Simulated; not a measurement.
# Sr2Ti2O6, PBE: a self-consistent calculation at fixed positions

Program: an electronic-structure code (development build), plane waves with its own PAW datasets. The cell matches entry 1512124 of the Crystallography Open Database, at 0.976 times its volume per atom.

## Input

Lengths are in Å, energies in eV and positions fractional. Keys for the starting density, mixing and convergence are left out.

```yaml
crystal:
  lattice:
    - [3.86773283, 0.0, 3.86773283]
    - [0.0, 3.86773283, 0.0]
    - [3.86773283, 0.0, -3.86773283]
  atoms:
    - { symbol: Sr, position: [0.0, 0.5, 0.5] }
    - { symbol: Sr, position: [0.5, 0.5, 0.0] }
    - { symbol: Ti, position: [0.0, 0.0, 0.0] }
    - { symbol: Ti, position: [0.5, 0.0, 0.5] }
    - { symbol: O, position: [0.25, 0.0, 0.25] }
    - { symbol: O, position: [0.75, 0.0, 0.75] }
    - { symbol: O, position: [0.0, 0.5, 0.0] }
    - { symbol: O, position: [0.5, 0.5, 0.5] }
    - { symbol: O, position: [0.25, 0.0, 0.75] }
    - { symbol: O, position: [0.75, 0.0, 0.25] }
kpoints:
  mp_grid: { grid: [4, 5, 4], shift: [0.5, 0.5, 0.5] }
magnetization:
  spin_polarized: true
scf:
  occupations: { method: cold, width: 0.2681 }
hamiltonian:
  pseudopotentials: { kind: paw }
  xc: pbe
basis:
  ecutwfc: 420
```

## Result

- Free energy: -15508.7894 eV per cell, -1550.8789 eV per atom (its zero depends on the PAW datasets)
- Energy extrapolated to zero smearing: -15508.7894 eV per cell
- Valence electrons: 80
- k-points at the start of the run: 9
- Spin: collinear, with every site's spin moment under 0.01 μB

Electrons near each atom are the smooth valence density's integral over a sphere (radii in Å: Sr 1.40, Ti 1.40, O 0.95). The spheres may overlap, only waves up to 11 Å⁻¹ are summed, and the values aren't ionic charges.

| Atom | Electrons |
|---|---|
| Sr 1 | 8.09 |
| Sr 2 | 8.09 |
| Ti 3 | 12.26 |
| Ti 4 | 12.26 |
| O 5 | 5.76 |
| O 6 | 5.76 |
| O 7 | 5.76 |
| O 8 | 5.76 |
| O 9 | 5.76 |
| O 10 | 5.76 |

Long-wave Fourier components of the smooth valence density, as its integral over the cell times exp(-iG·r), in electrons:

| h k l | d, Å | Re | Im |
|---|---|---|---|
| 0 1 0 | 3.868 | 15.2 | 0.00 |
| 1 0 1 | 3.868 | 15.2 | 0.00 |
| 1 0 -1 | 3.868 | 15.2 | 0.00 |
| 0 0 2 | 2.735 | 13.0 | 0.00 |
| 1 1 1 | 2.735 | 13.0 | 0.00 |
| 1 1 -1 | 2.735 | 13.0 | 0.00 |
| 1 -1 1 | 2.735 | 13.0 | 0.00 |
| 1 -1 -1 | 2.735 | 13.0 | 0.00 |
| 2 0 0 | 2.735 | 13.0 | 0.00 |
| 0 1 2 | 2.233 | -16.1 | 0.00 |
| 0 1 -2 | 2.233 | -16.1 | 0.00 |
| 2 1 0 | 2.233 | -16.1 | 0.00 |
| 2 -1 0 | 2.233 | -16.1 | 0.00 |
| 0 2 0 | 1.934 | 30.8 | 0.00 |

This state isn't known to be the ground state.
